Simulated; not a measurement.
# C4B3Nd2, PBE: a self-consistent calculation at fixed positions

Program: an electronic-structure code (development build), plane waves with its own PAW datasets. The cell is a crystal's, with a point defect. It was generated, and needn't be a real material.

## Input

Lengths are in Å, energies in eV and positions fractional. Keys for the starting density, mixing and convergence are left out.

```yaml
crystal:
  lattice:
    - [5.082022, -0.111062, 0.012563]
    - [-0.111062, 5.223171, -0.132071]
    - [0.008791, -0.092418, 3.721402]
  atoms:
    - { symbol: C, position: [0.159284, 0.64279, 0.484843] }
    - { symbol: C, position: [0.398125, 0.128962, 0.544939] }
    - { symbol: C, position: [0.840534, 0.317341, 0.508594] }
    - { symbol: C, position: [0.662197, 0.822036, 0.4821] }
    - { symbol: B, position: [0.377846, 0.859247, 0.475115] }
    - { symbol: B, position: [0.127011, 0.332819, 0.51252] }
    - { symbol: B, position: [0.850281, 0.647787, 0.502821] }
    - { symbol: Nd, position: [0.987392, 0.99437, 0.99619] }
    - { symbol: Nd, position: [0.517927, 0.513664, 0.974456] }
kpoints:
  mp_grid: { grid: [4, 4, 5], shift: [0.0, 0.5, 0.5] }
magnetization:
  spin_polarized: false
scf:
  occupations: { method: fermi_dirac }
  lower_state_search: "off"
hamiltonian:
  pseudopotentials: { kind: paw }
  xc: pbe
basis:
  ecutwfc: 420
```

## Result

- Free energy: -16128.8529 eV per cell, -1792.0948 eV per atom (its zero depends on the PAW datasets)
- Energy extrapolated to zero smearing: -16128.4194 eV per cell
- Valence electrons: 53
- k-points at the start of the run: 40
- Spin: not polarised

Electrons near each atom are the smooth valence density's integral over a sphere (radii in Å: C 1.06, B 1.15, Nd 1.40). The spheres may overlap, only waves up to 11 Å⁻¹ are summed, and the values aren't ionic charges.

| Atom | Electrons |
|---|---|
| C 1 | 4.25 |
| C 2 | 3.94 |
| C 3 | 4.00 |
| C 4 | 4.45 |
| B 5 | 4.33 |
| B 6 | 3.70 |
| B 7 | 4.16 |
| Nd 8 | 11.70 |
| Nd 9 | 11.73 |

Long-wave Fourier components of the smooth valence density, as its integral over the cell times exp(-iG·r), in electrons:

| h k l | d, Å | Re | Im |
|---|---|---|---|
| 0 1 0 | 5.215 | -0.73 | 3.09 |
| 1 0 0 | 5.079 | 0.49 | 1.52 |
| 1 -1 0 | 3.719 | 11.4 | 0.65 |
| 0 0 1 | 3.718 | -0.37 | 1.81 |
| 1 1 0 | 3.563 | 9.34 | -2.40 |
| 0 1 -1 | 3.101 | -0.64 | 0.24 |
| 1 0 1 | 3.005 | -0.03 | 0.24 |
| 1 0 -1 | 2.995 | -0.26 | 2.41 |
| 0 1 1 | 2.958 | 1.74 | -1.15 |
| 1 -1 1 | 2.681 | 15.6 | 0.76 |
| 1 1 -1 | 2.614 | 14.7 | 0.10 |
| 0 2 0 | 2.607 | 6.16 | -0.45 |
| 1 -1 -1 | 2.581 | 13.2 | -1.43 |
| 2 0 0 | 2.539 | 7.67 | 0.83 |

This state isn't known to be the ground state.
